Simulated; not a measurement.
# Na2F8B2, r2SCAN: a self-consistent calculation at fixed positions

Program: an electronic-structure code (development build), plane waves with its own PAW datasets. The cell is a crystal's, with a point defect. It was generated, and needn't be a real material.

## Input

Lengths are in Å, energies in eV and positions fractional. Keys for the starting density, mixing and convergence are left out.

```yaml
crystal:
  lattice:
    - [3.308432, 3.125491, 0.023499]
    - [3.26976, -3.083268, -0.015405]
    - [-0.008041, -0.042195, -6.468518]
  atoms:
    - { symbol: Na, position: [0.657085, 0.341589, 0.749205] }
    - { symbol: Na, position: [0.345669, 0.648445, 0.244501] }
    - { symbol: F, position: [0.165864, 0.830545, 0.747548] }
    - { symbol: B, position: [0.833895, 0.153184, 0.24715] }
    - { symbol: F, position: [0.290307, 0.704481, 0.906828] }
    - { symbol: F, position: [0.709677, 0.294211, 0.41246] }
    - { symbol: F, position: [0.702294, 0.286643, 0.095089] }
    - { symbol: B, position: [0.281982, 0.712046, 0.577777] }
    - { symbol: F, position: [0.199445, 0.130225, 0.749984] }
    - { symbol: F, position: [0.80499, 0.86779, 0.25209] }
    - { symbol: F, position: [0.130734, 0.214202, 0.248654] }
    - { symbol: F, position: [0.860702, 0.803483, 0.744226] }
kpoints:
  mp_grid: { grid: [4, 4, 3], shift: [0.5, 0.0, 0.5] }
magnetization:
  spin_polarized: false
scf:
  occupations: { method: fermi_dirac, width: 0.0103 }
  lower_state_search: "off"
hamiltonian:
  pseudopotentials: { kind: paw }
  xc: r2scan
basis:
  ecutwfc: 500
```

## Result

- Free energy: -9749.6643 eV per cell, -812.4720 eV per atom (its zero depends on the PAW datasets)
- Energy extrapolated to zero smearing: -9749.6632 eV per cell
- Valence electrons: 80
- k-points at the start of the run: 24
- Spin: not polarised

Electrons near each atom are the smooth valence density's integral over a sphere (radii in Å: Na 1.40, F 0.96, B 1.15). The spheres may overlap, only waves up to 11 Å⁻¹ are summed, and the values aren't ionic charges.

| Atom | Electrons |
|---|---|
| Na 1 | 8.40 |
| Na 2 | 8.50 |
| F 3 | 7.81 |
| B 4 | 7.67 |
| F 5 | 7.07 |
| F 6 | 6.93 |
| F 7 | 6.99 |
| B 8 | 3.56 |
| F 9 | 6.98 |
| F 10 | 6.95 |
| F 11 | 6.89 |
| F 12 | 6.94 |

Long-wave Fourier components of the smooth valence density, as its integral over the cell times exp(-iG·r), in electrons:

| h k l | d, Å | Re | Im |
|---|---|---|---|
| 0 0 1 | 6.468 | 2.97 | 1.62 |
| 1 0 0 | 4.543 | 2.40 | 0.93 |
| 0 1 0 | 4.487 | 1.80 | -1.11 |
| 1 0 -1 | 3.737 | -7.82 | -6.42 |
| 0 1 1 | 3.700 | -7.99 | 6.54 |
| 1 0 1 | 3.699 | 5.19 | -1.34 |
| 0 1 -1 | 3.673 | 6.10 | -0.29 |
| 1 1 0 | 3.289 | 27.1 | 1.27 |
| 0 0 2 | 3.234 | -35.0 | 2.78 |
| 1 -1 0 | 3.104 | -3.23 | -4.63 |
| 1 1 -1 | 2.934 | 2.80 | -1.31 |
| 1 1 1 | 2.929 | 3.94 | 1.85 |
| 1 -1 -1 | 2.812 | -24.2 | 2.33 |
| 1 -1 1 | 2.785 | 18.3 | 1.92 |

This state isn't known to be the ground state.
